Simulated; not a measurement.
# Ba2Ti2O6, r2SCAN +U: a self-consistent calculation at fixed positions

Program: an electronic-structure code (development build), plane waves with its own PAW datasets. The cell matches entry 2100859 of the Crystallography Open Database, at 1.003 times its volume per atom.

## Input

Lengths are in Å, energies in eV and positions fractional. Keys for the starting density, mixing and convergence are left out.

```yaml
crystal:
  lattice:
    - [4.00411579, 0.0, 0.0]
    - [0.0, 4.00411579, 0.0]
    - [0.0, 0.0, 8.04467086]
  atoms:
    - { symbol: Ba, position: [0.0, 0.0, 0.0] }
    - { symbol: Ba, position: [0.0, 0.0, 0.5] }
    - { symbol: Ti, position: [0.5, 0.5, 0.245] }
    - { symbol: Ti, position: [0.5, 0.5, 0.745] }
    - { symbol: O, position: [0.5, 0.5, 0.0095] }
    - { symbol: O, position: [0.5, 0.5, 0.5095] }
    - { symbol: O, position: [0.5, 0.0, 0.2585] }
    - { symbol: O, position: [0.5, 0.0, 0.7585] }
    - { symbol: O, position: [0.0, 0.5, 0.2585] }
    - { symbol: O, position: [0.0, 0.5, 0.7585] }
kpoints:
  mp_grid: { grid: [5, 5, 3], shift: [0.5, 0.5, 0.0] }
magnetization:
  spin_polarized: false
scf:
  occupations: { method: cold, width: 0.1224 }
hamiltonian:
  pseudopotentials: { kind: paw }
  xc: r2scan
  hubbard:
    projectors: all-electron-ortho-atomic
    sites: [{ species: Ti, l: d, u_eff: 5.62 }]
basis:
  ecutwfc: 500
```

## Result

- Free energy: -20358.2478 eV per cell, -2035.8248 eV per atom (its zero depends on the PAW datasets)
- Energy extrapolated to zero smearing: -20358.2478 eV per cell
- Valence electrons: 80
- k-points at the start of the run: 12
- Spin: not polarised

Electrons near each atom are the smooth valence density's integral over a sphere (radii in Å: Ba 1.40, Ti 1.40, O 0.95). The spheres may overlap, only waves up to 11 Å⁻¹ are summed, and the values aren't ionic charges.

| Atom | Electrons |
|---|---|
| Ba 1 | 7.45 |
| Ba 2 | 7.45 |
| Ti 3 | 11.51 |
| Ti 4 | 11.51 |
| O 5 | 5.78 |
| O 6 | 5.78 |
| O 7 | 5.77 |
| O 8 | 5.77 |
| O 9 | 5.77 |
| O 10 | 5.77 |

Eigenvalues of the Hubbard occupation matrices (for one spin):

- Ti 3 3d: 0.15 0.15 0.15 0.28 0.29
- Ti 4 3d: 0.15 0.15 0.15 0.28 0.29

Long-wave Fourier components of the smooth valence density, as its integral over the cell times exp(-iG·r), in electrons:

| h k l | d, Å | Re | Im |
|---|---|---|---|
| 0 0 2 | 4.022 | -16.8 | -0.12 |
| 0 1 0 | 4.004 | -16.8 | 0.00 |
| 1 0 0 | 4.004 | -16.8 | 0.00 |
| 0 1 2 | 2.838 | 10.8 | 1.94 |
| 0 1 -2 | 2.838 | 10.8 | -1.94 |
| 1 0 2 | 2.838 | 10.8 | 1.94 |
| 1 0 -2 | 2.838 | 10.8 | -1.94 |
| 1 1 0 | 2.831 | 10.7 | 0.00 |
| 1 -1 0 | 2.831 | 10.7 | 0.00 |
| 1 1 2 | 2.315 | 14.4 | -3.19 |
| 1 1 -2 | 2.315 | 14.4 | 3.19 |
| 1 -1 2 | 2.315 | 14.4 | -3.19 |
| 1 -1 -2 | 2.315 | 14.4 | 3.19 |
| 0 0 4 | 2.011 | 29.4 | -2.95 |

This state isn't known to be the ground state.
